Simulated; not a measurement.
# As2CaZn2, r2SCAN: a self-consistent calculation at fixed positions

Program: an electronic-structure code (development build), plane waves with its own PAW datasets. The cell is a known structure type with other elements put in, at an estimated volume, with no exact symmetry. It was generated, and needn't be a real material.

## Input

Lengths are in Å, energies in eV and positions fractional. Keys for the starting density, mixing and convergence are left out.

```yaml
crystal:
  lattice:
    - [4.21259999, -0.01667915, 0.02805829]
    - [-2.12074445, 3.62474317, -0.01123867]
    - [0.0472576, 0.00542633, 7.07143086]
  atoms:
    - { symbol: As, position: [0.307723, 0.659676, 0.246684] }
    - { symbol: As, position: [0.629932, 0.304477, 0.720593] }
    - { symbol: Ca, position: [0.013769, 0.972559, 0.995549] }
    - { symbol: Zn, position: [0.343754, 0.676491, 0.623714] }
    - { symbol: Zn, position: [0.612666, 0.283189, 0.343477] }
kpoints:
  mp_grid: { grid: [5, 5, 3], shift: [0.5, 0.0, 0.5] }
magnetization:
  spin_polarized: false
scf:
  occupations: { method: fermi_dirac, width: 0.0824 }
  lower_state_search: "off"
hamiltonian:
  pseudopotentials: { kind: paw }
  xc: r2scan
basis:
  ecutwfc: 500
```

## Result

- Free energy: -18205.9441 eV per cell, -3641.1888 eV per atom (its zero depends on the PAW datasets)
- Energy extrapolated to zero smearing: -18205.9440 eV per cell
- Valence electrons: 64
- k-points at the start of the run: 38
- Spin: not polarised

Electrons near each atom are the smooth valence density's integral over a sphere (radii in Å: As 1.40, Ca 1.40, Zn 1.40). The spheres may overlap, only waves up to 11 Å⁻¹ are summed, and the values aren't ionic charges.

| Atom | Electrons |
|---|---|
| As 1 | 14.31 |
| As 2 | 14.27 |
| Ca 3 | 8.40 |
| Zn 4 | 11.28 |
| Zn 5 | 11.29 |

Long-wave Fourier components of the smooth valence density, as the integral over the cell of the density times exp(-iG·r), in electrons:

| h k l | d, Å | Re | Im |
|---|---|---|---|
| 0 0 1 | 7.071 | -7.63 | -1.42 |
| 1 -1 0 | 3.653 | -14.8 | -2.77 |
| 1 0 0 | 3.627 | -17.5 | -4.60 |
| 0 1 0 | 3.616 | -9.59 | -0.78 |
| 0 0 2 | 3.535 | -18.7 | -4.89 |
| 1 -1 1 | 3.260 | 18.1 | 1.42 |
| 1 0 1 | 3.244 | 6.61 | -1.23 |
| 1 -1 -1 | 3.231 | 5.74 | -2.96 |
| 0 1 1 | 3.222 | 16.2 | 3.33 |
| 0 1 -1 | 3.218 | 3.95 | 1.06 |
| 1 0 -1 | 3.212 | 21.8 | 0.96 |
| 1 -1 2 | 2.554 | 25.6 | 4.13 |
| 1 0 2 | 2.547 | 6.94 | 1.34 |
| 0 1 2 | 2.530 | 23.8 | 7.60 |

This state isn't known to be the ground state.
